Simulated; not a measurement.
# NiNaO2, a composed functional: a self-consistent calculation at fixed positions

Program: an electronic-structure code (development build), plane waves with its own PAW datasets. The cell is a known structure type with other elements put in, at an estimated volume. It was generated, and needn't be a real material.

## Input

Lengths are in Å, energies in eV and positions fractional. Keys for the starting density, mixing and convergence are left out.

```yaml
crystal:
  lattice:
    - [1.4787826, 2.56132511, 0.0]
    - [-1.4787826, 2.56132511, 0.0]
    - [0.0, -1.70754674, 5.3868266]
  atoms:
    - { symbol: Ni, position: [0.5, 0.5, 0.5], spin: 2.0 }
    - { symbol: Na, position: [0.0, 0.0, 0.0], spin: 0.0 }
    - { symbol: O, position: [0.235, 0.235, 0.705], spin: 0.0 }
    - { symbol: O, position: [0.765, 0.765, 0.295], spin: 0.0 }
kpoints:
  mp_grid: { grid: [7, 7, 4], shift: [0, 0, 0] }
magnetization:
  spin_polarized: true
scf:
  occupations: { method: fermi_dirac, width: 0.0507 }
hamiltonian:
  pseudopotentials: { kind: paw }
  xc:
    exchange: hjs_pbesol
    correlation: pbesol
    exx: { coeff: 0.318, omega: 0.299 }
basis:
  ecutwfc: 420
```

## Result

- Free energy: -8421.3440 eV per cell, -2105.3360 eV per atom (its zero depends on the PAW datasets)
- Energy extrapolated to zero smearing: -8421.3440 eV per cell
- Valence electrons: 39
- k-points at the start of the run: 60
- Spin: collinear
- Total spin moment of the cell: about 3.0 μB

Electrons near each atom are the smooth valence density's integral over a sphere (radii in Å: Ni 1.38, Na 1.40, O 0.95). The spheres may overlap, only waves up to 11 Å⁻¹ are summed, and the values aren't ionic charges. The spin moments are the program's own, from other spheres that don't overlap.

| Atom | Electrons | Spin moment, μB |
|---|---|---|
| Ni 1 | 17.69 | 2.17 |
| Na 2 | 8.60 | 0.01 |
| O 3 | 5.69 | 0.40 |
| O 4 | 5.69 | 0.40 |

Long-wave Fourier components of the smooth valence density, as its integral over the cell times exp(-iG·r), in electrons:

| h k l | d, Å | Re | Im |
|---|---|---|---|
| 0 0 1 | 5.387 | -11.2 | 0.00 |
| 0 0 2 | 2.693 | 11.9 | 0.00 |
| 1 1 -1 | 2.530 | -5.19 | 0.00 |
| 0 1 0 | 2.530 | -5.19 | 0.00 |
| 1 0 0 | 2.530 | -5.19 | 0.00 |
| 0 1 -1 | 2.442 | 10.4 | 0.00 |
| 1 0 -1 | 2.442 | 10.4 | 0.00 |
| 1 1 0 | 2.442 | 10.4 | 0.00 |
| 0 1 1 | 2.163 | 22.9 | 0.00 |
| 1 0 1 | 2.163 | 22.9 | 0.00 |
| 1 1 -2 | 2.163 | 22.9 | 0.00 |
| 0 1 -2 | 2.007 | -2.35 | 0.00 |
| 1 0 -2 | 2.007 | -2.35 | 0.00 |
| 1 1 1 | 2.007 | -2.35 | 0.00 |

This state isn't known to be the ground state.
